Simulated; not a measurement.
# O4Gd2Na2, PBE +U: a self-consistent calculation at fixed positions

Program: an electronic-structure code (development build), plane waves with its own PAW datasets. The cell matches entry 1533708 of the Crystallography Open Database, at 1.029 times its volume per atom.

## Input

Lengths are in Å, energies in eV and positions fractional. Keys for the starting density, mixing and convergence are left out.

```yaml
crystal:
  lattice:
    - [-2.3529072, 2.3529072, 5.31046112]
    - [2.3529072, -2.3529072, 5.31046112]
    - [2.3529072, 2.3529072, -5.31046112]
  atoms:
    - { symbol: O, position: [0.219, 0.219, 0.0] }
    - { symbol: O, position: [0.969, 0.469, 0.5] }
    - { symbol: O, position: [0.531, 0.031, 0.5] }
    - { symbol: O, position: [0.781, 0.781, 0.0] }
    - { symbol: Gd, position: [0.0, 0.0, 0.0], spin: 7.0 }
    - { symbol: Gd, position: [0.75, 0.25, 0.5], spin: -7.0 }
    - { symbol: Na, position: [0.5, 0.5, 0.0] }
    - { symbol: Na, position: [0.25, 0.75, 0.5] }
kpoints:
  mp_grid: { grid: [4, 4, 5], shift: [0.5, 0.5, 0.0] }
magnetization:
  spin_polarized: true
scf:
  occupations: { method: fermi_dirac }
hamiltonian:
  pseudopotentials: { kind: paw }
  xc: pbe
  hubbard:
    projectors: all-electron-ortho-atomic
    sites: [{ species: Gd, l: f, u_eff: 2.6 }]
basis:
  ecutwfc: 420
```

## Result

- Free energy: -23918.6046 eV per cell, -2989.8256 eV per atom (its zero depends on the PAW datasets)
- Energy extrapolated to zero smearing: -23918.6046 eV per cell
- Valence electrons: 78
- k-points at the start of the run: 26
- Spin: collinear
- Total spin moment of the cell: about 0.0 μB

Electrons near each atom are the smooth valence density's integral over a sphere (radii in Å: O 0.95, Gd 1.40, Na 1.40). The spheres may overlap, only waves up to 11 Å⁻¹ are summed, and the values aren't ionic charges. The spin moments are the program's own, from other spheres that don't overlap.

| Atom | Electrons | Spin moment, μB |
|---|---|---|
| O 1 | 5.67 | 0.01 |
| O 2 | 5.67 | -0.01 |
| O 3 | 5.67 | -0.01 |
| O 4 | 5.67 | 0.01 |
| Gd 5 | 15.80 | 6.83 |
| Gd 6 | 15.80 | -6.83 |
| Na 7 | 8.44 | 0.00 |
| Na 8 | 8.44 | 0.00 |

Long-wave Fourier components of the smooth valence density, as its integral over the cell times exp(-iG·r), in electrons:

| h k l | d, Å | Re | Im |
|---|---|---|---|
| 0 1 0 | 4.302 | 7.83 | -7.83 |
| 0 1 -1 | 4.302 | 7.83 | 7.83 |
| 1 0 0 | 4.302 | 7.83 | 7.83 |
| 1 0 -1 | 4.302 | 7.83 | -7.83 |
| 1 2 -2 | 2.829 | -1.49 | 1.49 |
| 1 2 -1 | 2.829 | -1.49 | -1.49 |
| 2 1 -2 | 2.829 | -1.49 | -1.49 |
| 2 1 -1 | 2.829 | -1.49 | 1.49 |
| 0 2 -1 | 2.820 | 16.5 | 0.00 |
| 1 1 0 | 2.820 | 16.5 | 0.00 |
| 1 1 -2 | 2.820 | 16.5 | 0.00 |
| 2 0 -1 | 2.820 | 16.5 | 0.00 |
| 2 2 -2 | 2.655 | 43.3 | 0.00 |
| 1 -1 1 | 2.353 | 43.2 | 0.00 |

This state isn't known to be the ground state.
